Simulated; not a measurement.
# Sc2Pd4Ga2Y2As2, a composed functional: a self-consistent calculation at fixed positions

Program: an electronic-structure code (development build), plane waves with its own PAW datasets. The cell is a stack of two films. It was generated, and needn't be a real material.

## Input

Lengths are in Å, energies in eV and positions fractional. Keys for the starting density, mixing and convergence are left out.

```yaml
crystal:
  lattice:
    - [4.309388, 0.104689, -0.029585]
    - [2.245357, 3.788311, -0.034111]
    - [-0.100735, -0.075955, 14.544622]
  atoms:
    - { symbol: Sc, position: [0.238779, 0.12826, 0.027131] }
    - { symbol: Sc, position: [0.541722, 0.424871, 0.308882] }
    - { symbol: Pd, position: [0.255916, 0.114951, 0.237236] }
    - { symbol: Pd, position: [0.591493, 0.453913, 0.503197] }
    - { symbol: Pd, position: [0.597501, 0.437132, 0.091816] }
    - { symbol: Pd, position: [0.92781, 0.777994, 0.366806] }
    - { symbol: Ga, position: [0.841058, 0.824602, 0.17681] }
    - { symbol: Ga, position: [0.230854, 0.109204, 0.430122] }
    - { symbol: "Y", position: [0.550811, 0.583912, 0.723115] }
    - { symbol: "Y", position: [0.882373, 0.829441, 0.92506] }
    - { symbol: As, position: [0.958809, 0.833284, 0.639361] }
    - { symbol: As, position: [0.198292, 0.176095, 0.841425] }
kpoints:
  mp_grid: { grid: [5, 5, 2], shift: [0.5, 0.5, 0.5] }
magnetization:
  spin_polarized: false
scf:
  occupations: { method: fermi_dirac }
  lower_state_search: "off"
hamiltonian:
  pseudopotentials: { kind: paw }
  xc: { exchange: { b88: 0.61, slater: 0.39 }, correlation: pbe }
basis:
  ecutwfc: 420
```

## Result

- Free energy: -56608.7114 eV per cell, -4717.3926 eV per atom (its zero depends on the PAW datasets)
- Energy extrapolated to zero smearing: -56608.6195 eV per cell
- Valence electrons: 172
- k-points at the start of the run: 25
- Spin: not polarised

Electrons near each atom are the smooth valence density's integral over a sphere (radii in Å: Sc 1.40, Pd 1.40, Ga 1.40, Y 1.40, As 1.40). The spheres may overlap, only waves up to 11 Å⁻¹ are summed, and the values aren't ionic charges.

| Atom | Electrons |
|---|---|
| Sc 1 | 9.84 |
| Sc 2 | 9.92 |
| Pd 3 | 17.46 |
| Pd 4 | 17.11 |
| Pd 5 | 17.36 |
| Pd 6 | 17.46 |
| Ga 7 | 12.24 |
| Ga 8 | 12.08 |
| Y 9 | 9.01 |
| Y 10 | 9.05 |
| As 11 | 14.07 |
| As 12 | 14.34 |

Long-wave Fourier components of the smooth valence density, as its integral over the cell times exp(-iG·r), in electrons:

| h k l | d, Å | Re | Im |
|---|---|---|---|
| 0 0 1 | 14.543 | -6.28 | -29.7 |
| 0 0 2 | 7.271 | -3.86 | 4.42 |
| 0 0 3 | 4.848 | -3.67 | -8.11 |
| 1 1 0 | 3.810 | 2.63 | -2.97 |
| 0 1 0 | 3.732 | 6.33 | -2.14 |
| 1 1 -1 | 3.701 | -16.8 | -12.6 |
| 1 1 1 | 3.671 | -9.92 | -2.52 |
| 1 0 0 | 3.654 | 2.62 | -1.06 |
| 0 0 4 | 3.636 | -9.31 | 3.71 |
| 0 1 -1 | 3.624 | 12.0 | -8.82 |
| 0 1 1 | 3.607 | 1.59 | -14.4 |
| 1 0 -1 | 3.549 | -3.38 | -11.0 |
| 1 0 1 | 3.538 | 0.37 | 1.05 |
| 1 1 -2 | 3.399 | 9.45 | 15.9 |

This state isn't known to be the ground state.
